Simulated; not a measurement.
# SrAs4Rh6, a composed functional: a self-consistent calculation at fixed positions

Program: an electronic-structure code (development build), plane waves with its own PAW datasets. The cell is strained, with displaced atoms. It was generated, and needn't be a real material.

## Input

Lengths are in Å, energies in eV and positions fractional. Keys for the starting density, mixing and convergence are left out.

```yaml
crystal:
  lattice:
    - [7.347099, -0.060805, -0.044597]
    - [-3.726208, 6.468848, 0.12202]
    - [-0.023634, 0.061022, 3.853779]
  atoms:
    - { symbol: Sr, position: [0.987998, 0.999297, 0.012311] }
    - { symbol: As, position: [0.800958, 0.194292, 0.486614] }
    - { symbol: As, position: [0.381505, 0.200644, 0.511722] }
    - { symbol: As, position: [0.806085, 0.616734, 0.499938] }
    - { symbol: Rh, position: [0.537552, 0.479486, 0.994726] }
    - { symbol: Rh, position: [0.934976, 0.463458, 0.992222] }
    - { symbol: Rh, position: [0.542899, 0.06707, 0.985394] }
    - { symbol: As, position: [0.326603, 0.666736, 0.013175] }
    - { symbol: Rh, position: [0.186939, 0.789661, 0.504663] }
    - { symbol: Rh, position: [0.602359, 0.793376, 0.500879] }
    - { symbol: Rh, position: [0.199973, 0.410035, 0.4938] }
kpoints:
  mp_grid: { grid: [3, 3, 5], shift: [0.0, 0.5, 0.5] }
magnetization:
  spin_polarized: false
scf:
  occupations: { method: fermi_dirac }
  lower_state_search: "off"
hamiltonian:
  pseudopotentials: { kind: paw }
  xc: { exchange: r2scan, correlation: pbe }
basis:
  ecutwfc: 500
```

## Result

- Free energy: -61506.4211 eV per cell, -5591.4928 eV per atom (its zero depends on the PAW datasets)
- Energy extrapolated to zero smearing: -61506.3339 eV per cell
- Valence electrons: 172
- k-points at the start of the run: 23
- Spin: not polarised

Electrons near each atom are the smooth valence density's integral over a sphere (radii in Å: Sr 1.40, As 1.40, Rh 1.40). The spheres may overlap, only waves up to 11 Å⁻¹ are summed, and the values aren't ionic charges.

| Atom | Electrons |
|---|---|
| Sr 1 | 8.15 |
| As 2 | 14.36 |
| As 3 | 14.22 |
| As 4 | 14.42 |
| Rh 5 | 16.31 |
| Rh 6 | 16.35 |
| Rh 7 | 16.28 |
| As 8 | 14.54 |
| Rh 9 | 16.36 |
| Rh 10 | 16.39 |
| Rh 11 | 16.40 |

Long-wave Fourier components of the smooth valence density, as its integral over the cell times exp(-iG·r), in electrons:

| h k l | d, Å | Re | Im |
|---|---|---|---|
| 0 1 0 | 6.435 | -21.0 | 4.85 |
| 1 -1 0 | 6.425 | -17.7 | 4.92 |
| 1 0 0 | 6.336 | -16.2 | -0.73 |
| 0 0 1 | 3.852 | -17.2 | 0.61 |
| 1 -2 0 | 3.731 | -6.98 | -2.12 |
| 1 1 0 | 3.679 | -5.94 | 2.97 |
| 2 -1 0 | 3.673 | -8.88 | -0.58 |
| 0 1 1 | 3.352 | -7.00 | -2.43 |
| 1 -1 -1 | 3.342 | -13.7 | -0.24 |
| 1 0 1 | 3.299 | -9.72 | 1.44 |
| 1 0 -1 | 3.284 | -9.46 | 5.00 |
| 1 -1 1 | 3.267 | -7.50 | -1.21 |
| 0 1 -1 | 3.261 | -8.22 | -3.30 |
| 0 2 0 | 3.218 | -1.91 | -11.2 |

This state isn't known to be the ground state.
